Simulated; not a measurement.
# Si2Os2Ho, PBE +U: a self-consistent calculation at fixed positions

Program: an electronic-structure code (development build), plane waves with its own PAW datasets. The cell matches entry 1538240 of the Crystallography Open Database, at 1.046 times its volume per atom.

## Input

Lengths are in Å, energies in eV and positions fractional. Keys for the starting density, mixing and convergence are left out.

```yaml
crystal:
  lattice:
    - [-2.09344274, 2.09344274, 4.9063526]
    - [2.09344274, -2.09344274, 4.9063526]
    - [2.09344274, 2.09344274, -4.9063526]
  atoms:
    - { symbol: Si, position: [0.381, 0.381, 0.0] }
    - { symbol: Si, position: [0.619, 0.619, 0.0] }
    - { symbol: Os, position: [0.75, 0.25, 0.5], spin: 2.0 }
    - { symbol: Os, position: [0.25, 0.75, 0.5], spin: 2.0 }
    - { symbol: Ho, position: [0.0, 0.0, 0.0], spin: 4.0 }
kpoints:
  mp_grid: { grid: [5, 5, 6], shift: [0.0, 0.0, 0.0] }
magnetization:
  spin_polarized: true
scf:
  occupations: { method: gaussian, width: 0.1886 }
hamiltonian:
  pseudopotentials: { kind: paw }
  xc: pbe
  hubbard:
    projectors: all-electron-ortho-atomic
    sites: [{ species: Ho, l: f, u_eff: 5.23 }]
basis:
  ecutwfc: 420
```

## Result

- Free energy: -35362.6859 eV per cell, -7072.5372 eV per atom (its zero depends on the PAW datasets)
- Energy extrapolated to zero smearing: -35362.6625 eV per cell
- Valence electrons: 61
- k-points at the start of the run: 76 (the crystal's symmetry wasn't imposed)
- Spin: collinear
- Total spin moment of the cell: about 4.1 μB

Electrons near each atom are the smooth valence density's integral over a sphere (radii in Å: Si 1.40, Os 1.40, Ho 1.40). The spheres may overlap, only waves up to 11 Å⁻¹ are summed, and the values aren't ionic charges. The spin moments are the program's own, from other spheres that don't overlap.

| Atom | Electrons | Spin moment, μB |
|---|---|---|
| Si 1 | 3.97 | 0.00 |
| Si 2 | 3.97 | 0.00 |
| Os 3 | 14.98 | -0.01 |
| Os 4 | 14.98 | -0.01 |
| Ho 5 | 18.72 | 4.04 |

Eigenvalues of the Hubbard occupation matrices (spin up; spin down):

- Ho 5 4f: 1.00 1.00 1.00 1.00 1.00 1.00 1.00; 0.01 0.01 0.01 0.01 1.00 1.00 1.00

Long-wave Fourier components of the smooth valence density, as its integral over the cell times exp(-iG·r), in electrons:

| h k l | d, Å | Re | Im |
|---|---|---|---|
| 1 1 -1 | 4.906 | -8.10 | 0.00 |
| 0 1 0 | 3.851 | 12.8 | 0.00 |
| 0 1 -1 | 3.851 | 12.8 | 0.00 |
| 1 0 0 | 3.851 | 12.8 | 0.00 |
| 1 0 -1 | 3.851 | 12.8 | 0.00 |
| 0 0 1 | 2.961 | -2.62 | 0.00 |
| 1 -1 0 | 2.961 | -2.62 | 0.00 |
| 1 2 -2 | 2.578 | 12.7 | 0.00 |
| 1 2 -1 | 2.578 | 12.7 | 0.00 |
| 2 1 -2 | 2.578 | 12.7 | 0.00 |
| 2 1 -1 | 2.578 | 12.7 | 0.00 |
| 0 2 -1 | 2.535 | 26.6 | 0.00 |
| 1 1 0 | 2.535 | 26.6 | 0.00 |
| 1 1 -2 | 2.535 | 26.6 | 0.00 |

This state isn't known to be the ground state. An open f shell has many self-consistent states, and a run often ends in a higher one.
